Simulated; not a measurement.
# Ba4Ge2Si2N2, a composed functional: a self-consistent calculation at fixed positions

Program: an electronic-structure code (development build), plane waves with its own PAW datasets. The cell is a known structure type with other elements put in, at an estimated volume. It was generated, and needn't be a real material.

## Input

Lengths are in Å, energies in eV and positions fractional. Keys for the starting density, mixing and convergence are left out.

```yaml
crystal:
  lattice:
    - [7.308406, 0.0, 0.0]
    - [0.0, 4.244501, 0.0]
    - [-3.037036, 0.0, 8.885646]
  atoms:
    - { symbol: Ba, position: [0.7962, 0.25, 0.0384] }
    - { symbol: Ba, position: [0.2038, 0.75, 0.9616] }
    - { symbol: Ba, position: [0.8108, 0.25, 0.6173] }
    - { symbol: Ba, position: [0.1892, 0.75, 0.3827] }
    - { symbol: Ge, position: [0.3403, 0.25, 0.7034] }
    - { symbol: Ge, position: [0.6597, 0.75, 0.2966] }
    - { symbol: Si, position: [0.4609, 0.25, 0.2464] }
    - { symbol: Si, position: [0.5391, 0.75, 0.7536] }
    - { symbol: "N", position: [0.185, 0.25, 0.174] }
    - { symbol: "N", position: [0.815, 0.75, 0.826] }
kpoints:
  mp_grid: { grid: [2, 3, 1], shift: [0, 0, 0] }
magnetization:
  spin_polarized: false
scf:
  occupations: { method: gaussian, width: 0.0185 }
hamiltonian:
  pseudopotentials: { kind: paw }
  xc:
    exchange: hjs_pbesol
    correlation: pbesol
    exx: { coeff: 0.25, omega: 0.195 }
basis:
  ecutwfc: 420
```

## Result

The hybrid ran on the mesh above. Its free energy and density were then corrected to a 3×4×2 mesh, by adding the change that a PBEsol run showed between the two meshes.

- Free energy: -34113.6669 eV per cell, -3411.3667 eV per atom (its zero depends on the PAW datasets)
- Valence electrons: 86
- k-points at the start of the run: 4
- Spin: not polarised

Electrons near each atom are the smooth valence density's integral over a sphere (radii in Å: Ba 1.40, Ge 1.40, Si 1.40, N 1.02). The spheres may overlap, only waves up to 11 Å⁻¹ are summed, and the values aren't ionic charges.

| Atom | Electrons |
|---|---|
| Ba 1 | 7.38 |
| Ba 2 | 7.38 |
| Ba 3 | 7.36 |
| Ba 4 | 7.36 |
| Ge 5 | 12.88 |
| Ge 6 | 12.88 |
| Si 7 | 3.43 |
| Si 8 | 3.43 |
| N 9 | 4.72 |
| N 10 | 4.72 |

Long-wave Fourier components of the smooth valence density, as its integral over the cell times exp(-iG·r), in electrons:

| h k l | d, Å | Re | Im |
|---|---|---|---|
| 0 0 1 | 8.886 | 0.96 | 0.00 |
| 1 0 0 | 6.916 | -6.04 | 0.00 |
| 1 0 -1 | 6.587 | 0.27 | 0.00 |
| 1 0 1 | 4.762 | 11.3 | 0.00 |
| 1 0 -2 | 4.449 | 17.5 | 0.00 |
| 0 0 2 | 4.443 | -17.3 | 0.00 |
| 0 1 1 | 3.830 | 14.4 | 0.00 |
| 0 1 -1 | 3.830 | -14.4 | 0.00 |
| 2 0 -1 | 3.645 | 23.3 | 0.00 |
| 1 1 0 | 3.618 | -8.89 | 0.00 |
| 1 -1 0 | 3.618 | 8.89 | 0.00 |
| 1 1 -1 | 3.568 | 13.2 | 0.00 |
| 1 -1 -1 | 3.568 | -13.2 | 0.00 |
| 2 0 0 | 3.458 | -25.0 | 0.00 |

This state isn't known to be the ground state.
